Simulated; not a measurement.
# NiF6O2, PBE +U: a self-consistent calculation at fixed positions

Program: an electronic-structure code (development build), plane waves with its own PAW datasets. The cell is a slab in vacuum. It was generated, and needn't be a real material.

## Input

Lengths are in Å, energies in eV and positions fractional. Keys for the starting density, mixing and convergence are left out.

```yaml
crystal:
  lattice:
    - [4.958768, 0.0, 0.0]
    - [0.954623, -4.778473, 0.0]
    - [0.0, 0.0, 17.220059]
  atoms:
    - { symbol: Ni, position: [0.000164, 0.035641, 0.014417] }
    - { symbol: F, position: [0.685074, 0.244543, 0.034073] }
    - { symbol: F, position: [0.298299, 0.008561, 0.257304] }
    - { symbol: O, position: [0.536659, 0.678294, 0.161926] }
    - { symbol: O, position: [0.425929, 0.539121, 0.137961] }
    - { symbol: F, position: [0.905629, 0.741945, 0.074267] }
    - { symbol: F, position: [0.095013, 0.521071, 0.231574] }
    - { symbol: F, position: [0.194714, 0.154183, 0.096019] }
    - { symbol: F, position: [0.82553, 0.107659, 0.208095] }
kpoints:
  mp_grid: { grid: [4, 4, 1], shift: [0.5, 0.5, 0.0] }
magnetization:
  spin_polarized: false
scf:
  occupations: { method: fermi_dirac }
  lower_state_search: "off"
hamiltonian:
  pseudopotentials: { kind: paw }
  xc: pbe
  hubbard:
    projectors: all-electron-ortho-atomic
    sites: [{ species: Ni, l: d, u_eff: 5.42 }]
basis:
  ecutwfc: 420
```

## Result

- Free energy: -11800.0570 eV per cell, -1311.1174 eV per atom (its zero depends on the PAW datasets)
- Energy extrapolated to zero smearing: -11799.8045 eV per cell
- Valence electrons: 72
- k-points at the start of the run: 8
- Spin: not polarised

Electrons near each atom are the smooth valence density's integral over a sphere (radii in Å: Ni 1.38, F 0.96, O 0.95). The spheres may overlap, only waves up to 11 Å⁻¹ are summed, and the values aren't ionic charges.

| Atom | Electrons |
|---|---|
| Ni 1 | 17.96 |
| F 2 | 6.66 |
| F 3 | 6.32 |
| O 4 | 6.37 |
| O 5 | 6.38 |
| F 6 | 6.57 |
| F 7 | 6.35 |
| F 8 | 6.58 |
| F 9 | 6.34 |

Eigenvalues of the Hubbard occupation matrices (for one spin):

- Ni 1 3d: 0.32 0.87 0.99 1.00 1.00

Long-wave Fourier components of the smooth valence density, as its integral over the cell times exp(-iG·r), in electrons:

| h k l | d, Å | Re | Im |
|---|---|---|---|
| 0 0 1 | 17.220 | 45.5 | -40.4 |
| 0 0 2 | 8.610 | 6.74 | -32.8 |
| 0 0 3 | 5.740 | 4.83 | -7.34 |
| 1 0 0 | 4.863 | 17.6 | -1.51 |
| 0 1 0 | 4.779 | 16.7 | -6.61 |
| 1 0 1 | 4.680 | 10.2 | 1.36 |
| 1 0 -1 | 4.680 | 20.9 | 7.73 |
| 0 1 1 | 4.604 | 13.5 | -8.87 |
| 0 1 -1 | 4.604 | 14.3 | -3.44 |
| 0 0 4 | 4.305 | 18.9 | -8.05 |
| 1 0 2 | 4.234 | 14.7 | 7.27 |
| 1 0 -2 | 4.234 | 12.6 | 11.9 |
| 0 1 2 | 4.178 | 13.3 | -6.29 |
| 0 1 -2 | 4.178 | 12.7 | -6.51 |

This state isn't known to be the ground state.
